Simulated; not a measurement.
# CrNaS2, a composed functional: a self-consistent calculation at fixed positions

Program: an electronic-structure code (development build), plane waves with its own PAW datasets. The cell is strained, with displaced atoms. It was generated, and needn't be a real material.

## Input

Lengths are in Å, energies in eV and positions fractional. Keys for the starting density, mixing and convergence are left out.

```yaml
crystal:
  lattice:
    - [0.008213, -1.82376, 3.041174]
    - [0.911309, -3.462424, -0.031426]
    - [6.9731, 0.021679, 0.031771]
  atoms:
    - { symbol: Cr, position: [0.993606, 0.030837, 0.005113], spin: 3.0 }
    - { symbol: Na, position: [0.50862, 0.025326, 0.507591], spin: 0.0 }
    - { symbol: S, position: [0.239524, 0.504694, 0.7787], spin: 0.0 }
    - { symbol: S, position: [0.746739, 0.522935, 0.216195], spin: 0.0 }
kpoints:
  mp_grid: { grid: [6, 6, 3], shift: [0, 0, 0] }
magnetization:
  spin_polarized: true
scf:
  occupations: { method: fermi_dirac }
hamiltonian:
  pseudopotentials: { kind: paw }
  xc: { exchange: pbe, correlation: pbe, exx: { coeff: 0.066 } }
basis:
  ecutwfc: 420
```

## Result

- Free energy: -6672.2125 eV per cell, -1668.0531 eV per atom (its zero depends on the PAW datasets)
- Energy extrapolated to zero smearing: -6672.2124 eV per cell
- Valence electrons: 35
- k-points at the start of the run: 56
- Spin: collinear
- Total spin moment of the cell: about 3.0 μB

Electrons near each atom are the smooth valence density's integral over a sphere (radii in Å: Cr 1.40, Na 1.40, S 1.32). The spheres may overlap, only waves up to 11 Å⁻¹ are summed, and the values aren't ionic charges. The spin moments are the program's own, from other spheres that don't overlap.

| Atom | Electrons | Spin moment, μB |
|---|---|---|
| Cr 1 | 13.05 | 2.84 |
| Na 2 | 8.35 | 0.00 |
| S 3 | 5.35 | -0.09 |
| S 4 | 5.37 | -0.09 |

Long-wave Fourier components of the smooth valence density, as the integral over the cell of the density times exp(-iG·r), in electrons:

| h k l | d, Å | Re | Im |
|---|---|---|---|
| 0 0 1 | 6.682 | 6.43 | 0.04 |
| 0 0 2 | 3.341 | 11.0 | -1.49 |
| 0 1 1 | 3.077 | 1.86 | -0.68 |
| 1 0 0 | 3.060 | 2.85 | 0.75 |
| 1 1 0 | 3.041 | 2.30 | 0.01 |
| 0 1 0 | 2.990 | 10.4 | -2.40 |
| 1 0 -1 | 2.943 | 10.8 | 0.49 |
| 1 1 1 | 2.940 | 10.3 | -3.29 |
| 1 0 1 | 2.645 | 18.8 | -0.34 |
| 0 1 2 | 2.634 | 18.1 | -3.96 |
| 1 1 -1 | 2.622 | 18.4 | -2.29 |
| 0 1 -1 | 2.478 | 1.07 | -0.55 |
| 1 1 2 | 2.439 | 1.02 | 0.10 |
| 1 0 -2 | 2.433 | 0.56 | 0.57 |

This state isn't known to be the ground state. A hybrid can settle in a wrong state on a partly filled d or f shell, so these values are doubtful.
